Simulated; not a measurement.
# Tl4S4, a composed functional: a self-consistent calculation at fixed positions

Program: an electronic-structure code (development build), plane waves with its own PAW datasets. The cell is strained, with displaced atoms. It was generated, and needn't be a real material.

## Input

Lengths are in Å, energies in eV and positions fractional. Keys for the starting density, mixing and convergence are left out.

```yaml
crystal:
  lattice:
    - [-4.155342, 3.740652, 3.260678]
    - [4.15992, -3.748711, 3.275148]
    - [4.070847, 3.664216, -3.269906]
  atoms:
    - { symbol: Tl, position: [0.707418, 0.251577, 0.463403] }
    - { symbol: Tl, position: [0.227546, 0.76483, 0.490326] }
    - { symbol: Tl, position: [0.222061, 0.225806, 0.99567] }
    - { symbol: Tl, position: [0.721826, 0.721293, 0.019542] }
    - { symbol: S, position: [0.650931, 0.127755, 0.809818] }
    - { symbol: S, position: [0.181321, 0.267545, 0.494689] }
    - { symbol: S, position: [0.361097, 0.854344, 0.189209] }
    - { symbol: S, position: [0.867921, 0.732484, 0.498555] }
kpoints:
  mp_grid: { grid: [3, 2, 2], shift: [0, 0, 0] }
magnetization:
  spin_polarized: false
scf:
  occupations: { method: fermi_dirac }
hamiltonian:
  pseudopotentials: { kind: paw }
  xc:
    exchange: pbe
    correlation: pbe
    exx: { coeff: 0.397, omega: 0.107 }
basis:
  ecutwfc: 420
```

## Result

The hybrid ran on the mesh above. Its free energy and density were then corrected to a 4×4×4 mesh, by adding the change that a PBE run showed between the two meshes.

- Free energy: -49409.7036 eV per cell, -6176.2129 eV per atom (its zero depends on the PAW datasets)
- Valence electrons: 76
- k-points at the start of the run: 8
- Spin: not polarised

Electrons near each atom are the smooth valence density's integral over a sphere (radii in Å: Tl 1.40, S 1.32). The spheres may overlap, only waves up to 11 Å⁻¹ are summed, and the values aren't ionic charges.

| Atom | Electrons |
|---|---|
| Tl 1 | 11.43 |
| Tl 2 | 11.59 |
| Tl 3 | 11.17 |
| Tl 4 | 11.19 |
| S 5 | 5.41 |
| S 6 | 5.16 |
| S 7 | 5.57 |
| S 8 | 5.38 |

Long-wave Fourier components of the smooth valence density, as its integral over the cell times exp(-iG·r), in electrons:

| h k l | d, Å | Re | Im |
|---|---|---|---|
| 1 -1 0 | 5.564 | -1.38 | -5.24 |
| 0 0 1 | 5.446 | -5.69 | -4.12 |
| 0 1 0 | 5.121 | 5.53 | 0.11 |
| 1 0 -1 | 5.115 | -2.16 | 0.47 |
| 0 1 -1 | 4.906 | -3.89 | -0.70 |
| 1 0 0 | 4.894 | -1.87 | -0.86 |
| 1 -1 -1 | 4.115 | 27.1 | 4.24 |
| 1 -1 1 | 3.702 | 23.6 | 6.66 |
| 1 1 -1 | 3.268 | -17.3 | -6.63 |
| 1 -2 0 | 3.177 | -9.01 | 1.31 |
| 2 -1 -1 | 3.170 | -9.34 | 2.11 |
| 1 0 -2 | 3.129 | 8.04 | -1.56 |
| 0 1 1 | 3.129 | 5.04 | 0.26 |
| 1 -2 1 | 3.022 | 3.92 | -1.01 |

This state isn't known to be the ground state.
